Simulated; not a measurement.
# Pt2N12C12Rb4, r2SCAN: a self-consistent calculation at fixed positions

Program: an electronic-structure code (development build), plane waves with its own PAW datasets. The cell is a crystal's, with a point defect. It was generated, and needn't be a real material.

## Input

Lengths are in Å, energies in eV and positions fractional. Keys for the starting density, mixing and convergence are left out.

```yaml
crystal:
  lattice:
    - [3.957877, 6.785976, -0.03842]
    - [-3.832806, 6.713765, -0.024542]
    - [-0.025009, -0.065508, 13.802249]
  atoms:
    - { symbol: Pt, position: [1.0e-05, 0.006201, 0.001193] }
    - { symbol: Pt, position: [0.001836, 0.992662, 0.499326] }
    - { symbol: "N", position: [0.220855, 0.99576, 0.085747] }
    - { symbol: C, position: [0.220947, 0.001336, 0.587005] }
    - { symbol: C, position: [0.781543, 0.21749, 0.087828] }
    - { symbol: C, position: [0.783423, 0.217458, 0.590657] }
    - { symbol: C, position: [0.008753, 0.775432, 0.085862] }
    - { symbol: C, position: [0.006497, 0.775756, 0.588652] }
    - { symbol: C, position: [0.77426, 0.015327, 0.413099] }
    - { symbol: C, position: [0.780823, 0.001729, 0.914062] }
    - { symbol: C, position: [0.018189, 0.219429, 0.412605] }
    - { symbol: C, position: [0.986341, 0.223004, 0.914431] }
    - { symbol: C, position: [0.226376, 0.766031, 0.41416] }
    - { symbol: C, position: [0.213729, 0.785811, 0.91073] }
    - { symbol: "N", position: [0.349435, 0.001203, 0.138455] }
    - { symbol: "N", position: [0.347222, 0.997068, 0.637887] }
    - { symbol: "N", position: [0.653039, 0.351137, 0.14083] }
    - { symbol: "N", position: [0.659639, 0.342874, 0.64121] }
    - { symbol: "N", position: [0.995885, 0.664497, 0.137463] }
    - { symbol: "N", position: [0.005099, 0.648487, 0.641825] }
    - { symbol: "N", position: [0.657069, 0.007147, 0.357242] }
    - { symbol: "N", position: [0.656874, 0.998912, 0.863923] }
    - { symbol: "N", position: [0.987201, 0.350618, 0.355415] }
    - { symbol: "N", position: [0.99773, 0.350996, 0.865215] }
    - { symbol: C, position: [0.349308, 0.654337, 0.361933] }
    - { symbol: "N", position: [0.336028, 0.657957, 0.863688] }
    - { symbol: Rb, position: [0.328347, 0.33841, 0.249367] }
    - { symbol: Rb, position: [0.334456, 0.328206, 0.746605] }
    - { symbol: Rb, position: [0.664382, 0.670778, 0.244255] }
    - { symbol: Rb, position: [0.650869, 0.67404, 0.750724] }
kpoints:
  mp_grid: { grid: [3, 3, 2], shift: [0.0, 0.5, 0.5] }
magnetization:
  spin_polarized: false
scf:
  occupations: { method: fermi_dirac }
  lower_state_search: "off"
hamiltonian:
  pseudopotentials: { kind: paw }
  xc: r2scan
basis:
  ecutwfc: 500
```

## Result

- Free energy: -45813.8661 eV per cell, -1527.1289 eV per atom (its zero depends on the PAW datasets)
- Energy extrapolated to zero smearing: -45813.7583 eV per cell
- Valence electrons: 180
- k-points at the start of the run: 9
- Spin: not polarised

Electrons near each atom are the smooth valence density's integral over a sphere (radii in Å: Pt 1.40, N 1.02, C 1.06, Rb 1.40). The spheres may overlap, only waves up to 11 Å⁻¹ are summed, and the values aren't ionic charges.

| Atom | Electrons |
|---|---|
| Pt 1 | 17.42 |
| Pt 2 | 17.28 |
| N 3 | 5.15 |
| C 4 | 4.43 |
| C 5 | 4.27 |
| C 6 | 4.44 |
| C 7 | 4.60 |
| C 8 | 4.31 |
| C 9 | 4.38 |
| C 10 | 4.42 |
| C 11 | 4.34 |
| C 12 | 4.35 |
| C 13 | 4.39 |
| C 14 | 4.56 |
| N 15 | 5.01 |
| N 16 | 5.22 |
| N 17 | 5.03 |
| N 18 | 5.21 |
| N 19 | 5.28 |
| N 20 | 5.11 |
| N 21 | 5.15 |
| N 22 | 5.17 |
| N 23 | 5.17 |
| N 24 | 5.06 |
| C 25 | 4.31 |
| N 26 | 5.25 |
| Rb 27 | 7.47 |
| Rb 28 | 7.46 |
| Rb 29 | 7.47 |
| Rb 30 | 7.46 |

Long-wave Fourier components of the smooth valence density, as its integral over the cell times exp(-iG·r), in electrons:

| h k l | d, Å | Re | Im |
|---|---|---|---|
| 0 0 1 | 13.802 | 1.86 | -0.09 |
| 0 0 2 | 6.901 | 12.2 | -2.49 |
| 1 0 0 | 6.801 | 34.4 | -0.75 |
| 1 1 0 | 6.749 | 34.2 | -0.85 |
| 0 1 0 | 6.693 | 35.1 | -0.26 |
| 1 0 -1 | 6.120 | -0.19 | 0.77 |
| 1 1 -1 | 6.085 | 0.91 | -2.36 |
| 1 0 1 | 6.082 | 1.10 | -0.94 |
| 1 1 1 | 6.040 | 0.42 | -1.32 |
| 0 1 -1 | 6.026 | 1.29 | 0.36 |
| 0 1 1 | 6.019 | -0.03 | -0.33 |
| 1 0 -2 | 4.863 | 51.7 | -1.77 |
| 1 1 -2 | 4.848 | 51.0 | 0.05 |
| 1 0 2 | 4.825 | 48.4 | -0.66 |

This state isn't known to be the ground state.
